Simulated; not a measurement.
# Zn3Sb, RPBE: a self-consistent calculation at fixed positions

Program: an electronic-structure code (development build), plane waves with its own PAW datasets. The cell is a known structure type with other elements put in, then strained and with its atoms displaced. It was generated, and needn't be a real material.

## Input

Lengths are in Å, energies in eV and positions fractional. Keys for the starting density, mixing and convergence are left out.

```yaml
crystal:
  lattice:
    - [4.222644, 0.07353, -0.084463]
    - [0.07353, 4.263119, -0.061673]
    - [-0.084463, -0.061673, 4.27208]
  atoms:
    - { symbol: Zn, position: [0.060857, 0.406655, 0.638504] }
    - { symbol: Zn, position: [0.466136, 0.988154, 0.48618] }
    - { symbol: Zn, position: [0.454955, 0.413798, 0.991353] }
    - { symbol: Sb, position: [0.947337, 0.071179, 0.046319] }
kpoints:
  mp_grid: { grid: [4, 4, 4], shift: [0.0, 0.0, 0.0] }
magnetization:
  spin_polarized: false
scf:
  occupations: { method: gaussian, width: 0.017 }
  lower_state_search: "off"
hamiltonian:
  pseudopotentials: { kind: paw }
  xc: rpbe
basis:
  ecutwfc: 420
```

## Result

- Free energy: -16464.2543 eV per cell, -4116.0636 eV per atom (its zero depends on the PAW datasets)
- Energy extrapolated to zero smearing: -16464.2541 eV per cell
- Valence electrons: 51
- k-points at the start of the run: 36
- Spin: not polarised

Electrons near each atom are the smooth valence density's integral over a sphere (radii in Å: Zn 1.40, Sb 1.40). The spheres may overlap, only waves up to 11 Å⁻¹ are summed, and the values aren't ionic charges.

| Atom | Electrons |
|---|---|
| Zn 1 | 11.55 |
| Zn 2 | 11.16 |
| Zn 3 | 11.47 |
| Sb 4 | 13.32 |

Long-wave Fourier components of the smooth valence density, as its integral over the cell times exp(-iG·r), in electrons:

| h k l | d, Å | Re | Im |
|---|---|---|---|
| 0 0 1 | 4.268 | 4.45 | 4.00 |
| 0 1 0 | 4.260 | 3.29 | -14.6 |
| 1 0 0 | 4.218 | 0.65 | -4.86 |
| 1 0 -1 | 3.061 | -0.01 | 0.46 |
| 0 1 -1 | 3.058 | -6.18 | 3.21 |
| 1 1 0 | 3.049 | -1.73 | 1.11 |
| 0 1 1 | 2.974 | -0.62 | -14.3 |
| 1 -1 0 | 2.948 | 1.36 | 9.72 |
| 1 0 1 | 2.943 | 6.34 | 7.95 |
| 1 1 -1 | 2.540 | 24.0 | 14.8 |
| 1 -1 -1 | 2.435 | 25.3 | 3.72 |
| 1 1 1 | 2.427 | 24.0 | 0.96 |
| 1 -1 1 | 2.417 | 18.6 | -3.49 |
| 0 0 2 | 2.134 | 17.3 | -8.09 |

This state isn't known to be the ground state.
